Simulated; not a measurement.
# BiFe, HSE06: a self-consistent calculation at fixed positions

Program: an electronic-structure code (development build), plane waves with its own PAW datasets. The cell is a known structure type with other elements put in, at an estimated volume. It was generated, and needn't be a real material.

## Input

Lengths are in Å, energies in eV and positions fractional. Keys for the starting density, mixing and convergence are left out.

```yaml
crystal:
  lattice:
    - [0.0, 2.888419, 2.888419]
    - [2.888419, 0.0, 2.888419]
    - [2.888419, 2.888419, 0.0]
  atoms:
    - { symbol: Bi, position: [0.0, 0.0, 0.0] }
    - { symbol: Fe, position: [0.5, 0.5, 0.5] }
kpoints:
  mp_grid: { grid: [3, 3, 3], shift: [0, 0, 0] }
magnetization:
  spin_polarized: false
scf:
  occupations: { method: gaussian, width: 0.0512 }
hamiltonian:
  pseudopotentials: { kind: paw }
  xc: hse06
basis:
  ecutwfc: 420
```

## Result

The hybrid ran on the mesh above. Its free energy and density were then corrected to a 5×5×5 mesh, by adding the change that a PBE run showed between the two meshes.

- Free energy: -16876.0643 eV per cell, -8438.0322 eV per atom (its zero depends on the PAW datasets)
- Valence electrons: 31
- k-points at the start of the run: 4
- Spin: not polarised

Electrons near each atom are the smooth valence density's integral over a sphere (radii in Å: Bi 1.40, Fe 1.40). The spheres may overlap, only waves up to 11 Å⁻¹ are summed, and the values aren't ionic charges.

| Atom | Electrons |
|---|---|
| Bi 1 | 12.84 |
| Fe 2 | 15.22 |

Long-wave Fourier components of the smooth valence density, as its integral over the cell times exp(-iG·r), in electrons:

| h k l | d, Å | Re | Im |
|---|---|---|---|
| 0 0 1 | 3.335 | -3.33 | 0.00 |
| 0 1 0 | 3.335 | -3.33 | 0.00 |
| 1 0 0 | 3.335 | -3.33 | 0.00 |
| 1 1 1 | 3.335 | -3.33 | 0.00 |
| 0 1 1 | 2.888 | 18.7 | 0.00 |
| 1 0 1 | 2.888 | 18.7 | 0.00 |
| 1 1 0 | 2.888 | 18.7 | 0.00 |
| 0 1 -1 | 2.042 | 13.2 | 0.00 |
| 1 0 -1 | 2.042 | 13.2 | 0.00 |
| 1 1 2 | 2.042 | 13.2 | 0.00 |
| 1 2 1 | 2.042 | 13.2 | 0.00 |
| 1 -1 0 | 2.042 | 13.2 | 0.00 |
| 2 1 1 | 2.042 | 13.2 | 0.00 |
| 1 1 -1 | 1.742 | -4.04 | 0.00 |

This state isn't known to be the ground state.
